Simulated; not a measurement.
# Y4Mo2Si4F2, a composed functional: a self-consistent calculation at fixed positions

Program: an electronic-structure code (development build), plane waves with its own PAW datasets. The cell is a known structure type with other elements put in, then strained and with its atoms displaced. It was generated, and needn't be a real material.

## Input

Lengths are in Å, energies in eV and positions fractional. Keys for the starting density, mixing and convergence are left out.

```yaml
crystal:
  lattice:
    - [7.054115, 0.026505, -0.016841]
    - [0.026505, 6.90885, -0.05363]
    - [-0.010165, -0.032369, 4.225981]
  atoms:
    - { symbol: "Y", position: [0.203589, 0.673666, 0.50231] }
    - { symbol: "Y", position: [0.310877, 0.151229, 0.487338] }
    - { symbol: "Y", position: [0.800203, 0.331928, 0.493282] }
    - { symbol: "Y", position: [0.683964, 0.812977, 0.475331] }
    - { symbol: Mo, position: [0.016535, 0.022669, 0.998932] }
    - { symbol: Mo, position: [0.471072, 0.490602, 0.995355] }
    - { symbol: Si, position: [0.623657, 0.121377, 0.979517] }
    - { symbol: Si, position: [0.842553, 0.621875, 0.015509] }
    - { symbol: Si, position: [0.384852, 0.847513, 0.015595] }
    - { symbol: Si, position: [0.112502, 0.391816, 0.983078] }
    - { symbol: F, position: [0.997005, 0.977781, 0.496523] }
    - { symbol: F, position: [0.500093, 0.499475, 0.47402] }
kpoints:
  mp_grid: { grid: [3, 3, 4], shift: [0.0, 0.5, 0.5] }
magnetization:
  spin_polarized: false
scf:
  occupations: { method: fermi_dirac }
  lower_state_search: "off"
hamiltonian:
  pseudopotentials: { kind: paw }
  xc: { exchange: r2scan, correlation: pbe }
basis:
  ecutwfc: 500
```

## Result

- Free energy: -29554.0846 eV per cell, -2462.8404 eV per atom (its zero depends on the PAW datasets)
- Energy extrapolated to zero smearing: -29553.9814 eV per cell
- Valence electrons: 102
- k-points at the start of the run: 18
- Spin: not polarised

Electrons near each atom are the smooth valence density's integral over a sphere (radii in Å: Y 1.40, Mo 1.40, Si 1.40, F 0.96). The spheres may overlap, only waves up to 11 Å⁻¹ are summed, and the values aren't ionic charges.

| Atom | Electrons |
|---|---|
| Y 1 | 9.00 |
| Y 2 | 8.93 |
| Y 3 | 8.93 |
| Y 4 | 8.99 |
| Mo 5 | 12.60 |
| Mo 6 | 12.80 |
| Si 7 | 3.49 |
| Si 8 | 3.58 |
| Si 9 | 3.66 |
| Si 10 | 3.55 |
| F 11 | 6.82 |
| F 12 | 6.86 |

Long-wave Fourier components of the smooth valence density, as its integral over the cell times exp(-iG·r), in electrons:

| h k l | d, Å | Re | Im |
|---|---|---|---|
| 1 0 0 | 7.054 | -2.05 | -2.91 |
| 0 1 0 | 6.908 | -0.67 | 0.17 |
| 1 1 0 | 4.954 | 24.3 | -1.98 |
| 1 -1 0 | 4.917 | 23.4 | 0.64 |
| 0 0 1 | 4.226 | -11.3 | -2.60 |
| 1 0 -1 | 3.632 | 0.05 | -3.39 |
| 0 1 -1 | 3.630 | -1.32 | -3.18 |
| 1 0 1 | 3.617 | 1.72 | -1.06 |
| 0 1 1 | 3.580 | 0.26 | -3.03 |
| 2 0 0 | 3.527 | 9.21 | 1.45 |
| 0 2 0 | 3.454 | 15.2 | -1.33 |
| 1 1 -1 | 3.238 | 6.92 | -0.01 |
| 1 -1 1 | 3.217 | 7.28 | 1.64 |
| 1 -1 -1 | 3.193 | 7.48 | 4.66 |

This state isn't known to be the ground state.
